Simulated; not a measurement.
# LiPtGa2, PBE with spin-orbit coupling: a self-consistent calculation at fixed positions

Program: an electronic-structure code (development build), plane waves with its own PAW datasets. The cell is a known structure type with other elements put in, at an estimated volume, with no exact symmetry. It was generated, and needn't be a real material.

## Input

Lengths are in Å, energies in eV and positions fractional. Keys for the starting density, mixing and convergence are left out.

```yaml
crystal:
  lattice:
    - [-0.04357799, 3.11961155, 3.11406049]
    - [2.95713341, 0.08785373, 2.98262976]
    - [3.03674589, 3.06779231, 0.00824125]
  atoms:
    - { symbol: Li, position: [0.006515, 0.01085, 0.970071] }
    - { symbol: Pt, position: [0.471871, 0.516844, 0.49535] }
    - { symbol: Ga, position: [0.239338, 0.25461, 0.249761] }
    - { symbol: Ga, position: [0.767594, 0.761858, 0.751113] }
kpoints:
  mp_grid: { grid: [5, 5, 5], shift: [0.0, 0.5, 0.5] }
magnetization:
  noncollinear: true
  spin_orbit: true
scf:
  occupations: { method: fermi_dirac }
hamiltonian:
  pseudopotentials: { kind: paw_fr }
  xc: pbe
basis:
  ecutwfc: 420
```

## Result

- Free energy: -20330.7306 eV per cell, -5082.6827 eV per atom (its zero depends on the PAW datasets)
- Energy extrapolated to zero smearing: -20330.7120 eV per cell
- Valence electrons: 47
- k-points at the start of the run: 63
- Spin: spinor wavefunctions, with every site's spin moment under 0.01 μB

Electrons near each atom are the smooth valence density's integral over a sphere (radii in Å: Li 1.40, Pt 1.40, Ga 1.40). The spheres may overlap, only waves up to 11 Å⁻¹ are summed, and the values aren't ionic charges.

| Atom | Electrons |
|---|---|
| Li 1 | 3.10 |
| Pt 2 | 17.23 |
| Ga 3 | 12.26 |
| Ga 4 | 12.25 |

Long-wave Fourier components of the smooth valence density, as its integral over the cell times exp(-iG·r), in electrons:

| h k l | d, Å | Re | Im |
|---|---|---|---|
| 1 0 0 | 3.594 | -8.55 | -2.36 |
| 1 1 1 | 3.525 | -12.6 | -0.91 |
| 0 0 1 | 3.514 | -10.3 | 0.03 |
| 0 1 0 | 3.392 | -9.55 | 1.12 |
| 1 0 1 | 3.047 | -5.58 | 2.99 |
| 1 1 0 | 3.040 | -5.29 | 1.91 |
| 0 1 1 | 3.017 | -5.44 | 0.39 |
| 2 1 1 | 2.204 | 23.2 | 0.65 |
| 1 0 -1 | 2.187 | 23.4 | 0.44 |
| 1 1 2 | 2.158 | 23.1 | 0.17 |
| 1 -1 0 | 2.130 | 22.7 | 2.42 |
| 0 1 -1 | 2.104 | 22.6 | -2.01 |
| 1 2 1 | 2.099 | 22.4 | -1.84 |
| 2 1 0 | 1.875 | -6.59 | -1.33 |

This state isn't known to be the ground state.
